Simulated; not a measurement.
# Tl2H6, HSE06: a self-consistent calculation at fixed positions

Program: an electronic-structure code (development build), plane waves with its own PAW datasets. The cell is a known structure type with other elements put in, at an estimated volume. It was generated, and needn't be a real material.

## Input

Lengths are in Å, energies in eV and positions fractional. Keys for the starting density, mixing and convergence are left out.

```yaml
crystal:
  lattice:
    - [2.539068, 4.397787, 0.0]
    - [-2.539068, 4.397787, 0.0]
    - [0.0, -2.931858, 4.490658]
  atoms:
    - { symbol: Tl, position: [0.0, 0.0, 0.0] }
    - { symbol: Tl, position: [0.5, 0.5, 0.5] }
    - { symbol: H, position: [0.878, 0.622, 0.75] }
    - { symbol: H, position: [0.25, 0.878, 0.75] }
    - { symbol: H, position: [0.622, 0.25, 0.75] }
    - { symbol: H, position: [0.122, 0.378, 0.25] }
    - { symbol: H, position: [0.75, 0.122, 0.25] }
    - { symbol: H, position: [0.378, 0.75, 0.25] }
kpoints:
  mp_grid: { grid: [3, 3, 2], shift: [0, 0, 0] }
magnetization:
  spin_polarized: false
scf:
  occupations: { method: fermi_dirac }
hamiltonian:
  pseudopotentials: { kind: paw }
  xc: hse06
basis:
  ecutwfc: 420
```

## Result

The hybrid ran on the mesh above. Its free energy and density were then corrected to a 4×4×4 mesh, by adding the change that a PBE run showed between the two meshes.

- Free energy: -22985.5077 eV per cell, -2873.1885 eV per atom (its zero depends on the PAW datasets)
- Valence electrons: 32
- k-points at the start of the run: 8
- Spin: not polarised

Electrons near each atom are the smooth valence density's integral over a sphere (radii in Å: Tl 1.40, H 0.66). The spheres may overlap, only waves up to 11 Å⁻¹ are summed, and the values aren't ionic charges.

| Atom | Electrons |
|---|---|
| Tl 1 | 11.41 |
| Tl 2 | 11.41 |
| H 3 | 0.63 |
| H 4 | 0.63 |
| H 5 | 0.63 |
| H 6 | 0.63 |
| H 7 | 0.63 |
| H 8 | 0.63 |

Long-wave Fourier components of the smooth valence density, as its integral over the cell times exp(-iG·r), in electrons:

| h k l | d, Å | Re | Im |
|---|---|---|---|
| 0 1 -1 | 3.682 | 17.2 | 0.00 |
| 1 0 -1 | 3.682 | 17.2 | 0.00 |
| 1 1 0 | 3.682 | 17.2 | 0.00 |
| 0 1 1 | 2.674 | 11.5 | 0.00 |
| 1 0 1 | 2.674 | 11.5 | 0.00 |
| 1 1 -2 | 2.674 | 11.5 | 0.00 |
| 1 2 -1 | 2.539 | 9.58 | 0.00 |
| 1 -1 0 | 2.539 | 9.58 | 0.00 |
| 2 1 -1 | 2.539 | 9.58 | 0.00 |
| 0 0 2 | 2.245 | 6.29 | 0.00 |
| 1 2 0 | 2.210 | 2.49 | 0.00 |
| 1 2 -2 | 2.210 | -2.48 | 0.00 |
| 1 -1 1 | 2.210 | 2.49 | 0.00 |
| 1 -1 -1 | 2.210 | -2.49 | 0.00 |

This state isn't known to be the ground state.
